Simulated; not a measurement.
# C8H8, PBE: a self-consistent calculation at fixed positions

Program: an electronic-structure code (development build), plane waves with its own PAW datasets. The cell is strained, with displaced atoms. It was generated, and needn't be a real material.

## Input

Lengths are in Å, energies in eV and positions fractional. Keys for the starting density, mixing and convergence are left out.

```yaml
crystal:
  lattice:
    - [6.073742, 0.003353, -0.005401]
    - [0.003353, 6.063642, 0.026196]
    - [-0.005401, 0.026196, 6.059926]
  atoms:
    - { symbol: C, position: [0.058575, 0.053678, 0.058212] }
    - { symbol: C, position: [0.45394, 0.941267, 0.553601] }
    - { symbol: C, position: [0.55087, 0.456968, 0.947491] }
    - { symbol: C, position: [0.94737, 0.552643, 0.445587] }
    - { symbol: C, position: [0.941258, 0.942529, 0.950627] }
    - { symbol: C, position: [0.554933, 0.055807, 0.445345] }
    - { symbol: C, position: [0.44838, 0.557164, 0.051339] }
    - { symbol: C, position: [0.057202, 0.440828, 0.556393] }
    - { symbol: H, position: [0.148931, 0.154873, 0.145185] }
    - { symbol: H, position: [0.34955, 0.843558, 0.644641] }
    - { symbol: H, position: [0.646317, 0.343418, 0.845021] }
    - { symbol: H, position: [0.848806, 0.6585, 0.35238] }
    - { symbol: H, position: [0.845812, 0.850643, 0.842278] }
    - { symbol: H, position: [0.650005, 0.14773, 0.343511] }
    - { symbol: H, position: [0.348275, 0.650302, 0.15243] }
    - { symbol: H, position: [0.149304, 0.35105, 0.648722] }
kpoints:
  mp_grid: { grid: [3, 3, 3], shift: [0.0, 0.0, 0.0] }
magnetization:
  spin_polarized: false
scf:
  occupations: { method: fermi_dirac }
  lower_state_search: "off"
hamiltonian:
  pseudopotentials: { kind: paw }
  xc: pbe
basis:
  ecutwfc: 420
```

## Result

- Free energy: -2123.5191 eV per cell, -132.7199 eV per atom (its zero depends on the PAW datasets)
- Energy extrapolated to zero smearing: -2123.5191 eV per cell
- Valence electrons: 40
- k-points at the start of the run: 14
- Spin: not polarised

Electrons near each atom are the smooth valence density's integral over a sphere (radii in Å: C 1.06, H 0.66). The spheres may overlap, only waves up to 11 Å⁻¹ are summed, and the values aren't ionic charges.

| Atom | Electrons |
|---|---|
| C 1 | 4.67 |
| C 2 | 4.77 |
| C 3 | 4.87 |
| C 4 | 4.67 |
| C 5 | 4.61 |
| C 6 | 4.78 |
| C 7 | 4.94 |
| C 8 | 4.76 |
| H 9 | 0.98 |
| H 10 | 0.91 |
| H 11 | 0.82 |
| H 12 | 0.89 |
| H 13 | 0.89 |
| H 14 | 0.94 |
| H 15 | 0.90 |
| H 16 | 1.02 |

Long-wave Fourier components of the smooth valence density, as the integral over the cell of the density times exp(-iG·r), in electrons:

| h k l | d, Å | Re | Im |
|---|---|---|---|
| 1 0 0 | 6.074 | -0.22 | 0.07 |
| 0 1 0 | 6.064 | -0.09 | 0.32 |
| 0 0 1 | 6.060 | 0.01 | -0.13 |
| 0 1 1 | 4.305 | -0.18 | 0.00 |
| 1 0 -1 | 4.294 | -0.06 | 0.04 |
| 1 1 0 | 4.293 | -0.16 | -0.07 |
| 1 -1 0 | 4.289 | 0.24 | 0.68 |
| 1 0 1 | 4.286 | -0.12 | -0.21 |
| 0 1 -1 | 4.268 | -0.05 | 0.57 |
| 1 -1 -1 | 3.513 | 19.8 | -0.15 |
| 1 1 1 | 3.511 | 19.4 | -0.34 |
| 1 1 -1 | 3.495 | 19.4 | -0.04 |
| 1 -1 1 | 3.489 | 19.2 | -0.20 |
| 2 0 0 | 3.037 | 13.8 | -0.34 |

This state isn't known to be the ground state.
